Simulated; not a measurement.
# BaIn2O5Co, PBE: a self-consistent calculation at fixed positions

Program: an electronic-structure code (development build), plane waves with its own PAW datasets. The cell is a crystal's, with a point defect. It was generated, and needn't be a real material.

## Input

Lengths are in Å, energies in eV and positions fractional. Keys for the starting density, mixing and convergence are left out.

```yaml
crystal:
  lattice:
    - [0.097622, 5.762082, 0.032036]
    - [3.711833, 0.063175, -0.000246]
    - [1.905103, 2.880923, -5.689356]
  atoms:
    - { symbol: Ba, position: [0.981114, 0.960883, 0.057925] }
    - { symbol: In, position: [0.6765, 0.198911, 0.578473] }
    - { symbol: O, position: [0.28362, 0.777361, 0.423918] }
    - { symbol: Co, position: [0.491245, 0.492681, 0.00248] }
    - { symbol: O, position: [0.482087, 0.016346, 0.996923] }
    - { symbol: O, position: [0.052667, 0.37188, 0.336253] }
    - { symbol: O, position: [0.584863, 0.306245, 0.304844] }
    - { symbol: In, position: [0.875626, 0.641666, 0.660744] }
    - { symbol: O, position: [0.427125, 0.687134, 0.686205] }
kpoints:
  mp_grid: { grid: [4, 5, 3], shift: [0.5, 0.5, 0.5] }
magnetization:
  spin_polarized: false
scf:
  occupations: { method: fermi_dirac }
  lower_state_search: "off"
hamiltonian:
  pseudopotentials: { kind: paw }
  xc: pbe
basis:
  ecutwfc: 420
```

## Result

- Free energy: -25097.7738 eV per cell, -2788.6415 eV per atom (its zero depends on the PAW datasets)
- Energy extrapolated to zero smearing: -25097.6518 eV per cell
- Valence electrons: 83
- k-points at the start of the run: 30
- Spin: not polarised

Electrons near each atom are the smooth valence density's integral over a sphere (radii in Å: Ba 1.40, In 1.40, O 0.95, Co 1.39). The spheres may overlap, only waves up to 11 Å⁻¹ are summed, and the values aren't ionic charges.

| Atom | Electrons |
|---|---|
| Ba 1 | 7.43 |
| In 2 | 12.15 |
| O 3 | 5.31 |
| Co 4 | 17.21 |
| O 5 | 5.65 |
| O 6 | 5.56 |
| O 7 | 5.53 |
| In 8 | 11.98 |
| O 9 | 5.51 |

Long-wave Fourier components of the smooth valence density, as its integral over the cell times exp(-iG·r), in electrons:

| h k l | d, Å | Re | Im |
|---|---|---|---|
| 0 0 1 | 5.705 | 0.38 | 4.04 |
| 1 0 0 | 5.165 | -16.8 | 9.30 |
| 1 0 1 | 5.119 | -21.8 | -9.17 |
| 0 1 1 | 3.529 | -12.5 | -1.21 |
| 0 1 0 | 3.528 | -13.1 | -0.39 |
| 1 0 -1 | 3.190 | -5.00 | -3.48 |
| 1 1 1 | 3.168 | 6.64 | -4.17 |
| 1 0 2 | 3.158 | -2.33 | -2.80 |
| 1 -1 0 | 3.072 | -2.47 | -5.70 |
| 2 0 1 | 2.880 | 11.6 | -0.12 |
| 0 0 2 | 2.853 | 13.7 | -7.67 |
| 1 1 0 | 2.777 | 15.1 | 4.14 |
| 1 1 2 | 2.763 | 19.6 | 3.63 |
| 1 -1 -1 | 2.712 | 19.1 | 0.87 |

This state isn't known to be the ground state.
